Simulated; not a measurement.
# ClLuO4Bi2Sn, a composed functional: a self-consistent calculation at fixed positions

Program: an electronic-structure code (development build), plane waves with its own PAW datasets. The cell is a crystal's, with a point defect. It was generated, and needn't be a real material.

## Input

Lengths are in Å, energies in eV and positions fractional. Keys for the starting density, mixing and convergence are left out.

```yaml
crystal:
  lattice:
    - [4.060815, -0.017552, 0.006764]
    - [-0.017552, 4.071343, 0.00784]
    - [0.015667, 0.018161, 9.429899]
  atoms:
    - { symbol: Cl, position: [0.008958, 0.981366, 0.493584] }
    - { symbol: Lu, position: [0.985903, 0.006895, 0.000886] }
    - { symbol: O, position: [0.475701, 0.996323, 0.851841] }
    - { symbol: O, position: [0.981195, 0.527207, 0.848987] }
    - { symbol: O, position: [0.507167, 0.999846, 0.14933] }
    - { symbol: O, position: [0.002977, 0.488933, 0.146863] }
    - { symbol: Bi, position: [0.48871, 0.495798, 0.728376] }
    - { symbol: Bi, position: [0.501915, 0.490747, 0.278253] }
    - { symbol: Sn, position: [0.568878, 0.188919, 0.487765] }
kpoints:
  mp_grid: { grid: [5, 5, 2], shift: [0.0, 0.5, 0.0] }
magnetization:
  spin_polarized: false
scf:
  occupations: { method: fermi_dirac }
  lower_state_search: "off"
hamiltonian:
  pseudopotentials: { kind: paw }
  xc: { exchange: r2scan, correlation: pbe }
total_charge: 2
basis:
  ecutwfc: 500
```

## Result

- Free energy: -48974.3480 eV per cell, -5441.5942 eV per atom (its zero depends on the PAW datasets)
- Energy extrapolated to zero smearing: -48974.3101 eV per cell
- Valence electrons: 98
- k-points at the start of the run: 26
- Spin: not polarised

Electrons near each atom are the smooth valence density's integral over a sphere (radii in Å: Cl 1.28, Lu 1.40, O 0.95, Bi 1.40, Sn 1.40). The spheres may overlap, only waves up to 11 Å⁻¹ are summed, and the values aren't ionic charges.

| Atom | Electrons |
|---|---|
| Cl 1 | 6.62 |
| Lu 2 | 22.51 |
| O 3 | 5.55 |
| O 4 | 5.56 |
| O 5 | 5.54 |
| O 6 | 5.53 |
| Bi 7 | 12.57 |
| Bi 8 | 12.71 |
| Sn 9 | 13.05 |

Long-wave Fourier components of the smooth valence density, as its integral over the cell times exp(-iG·r), in electrons:

| h k l | d, Å | Re | Im |
|---|---|---|---|
| 0 0 1 | 9.430 | 14.1 | -1.23 |
| 0 0 2 | 4.715 | 9.18 | 2.66 |
| 0 1 0 | 4.071 | 8.26 | -9.79 |
| 1 0 0 | 4.061 | -4.73 | 5.04 |
| 0 1 1 | 3.743 | 12.3 | 7.31 |
| 1 0 1 | 3.734 | 27.7 | -1.53 |
| 0 1 -1 | 3.732 | 16.3 | 8.68 |
| 1 0 -1 | 3.725 | 25.0 | -2.47 |
| 0 0 3 | 3.143 | -4.34 | -3.40 |
| 0 1 2 | 3.087 | 39.3 | -7.48 |
| 1 0 2 | 3.082 | 28.1 | 3.46 |
| 0 1 -2 | 3.075 | 39.0 | -7.67 |
| 1 0 -2 | 3.072 | 28.9 | 7.01 |
| 1 -1 0 | 2.888 | 12.0 | -5.23 |

This state isn't known to be the ground state.
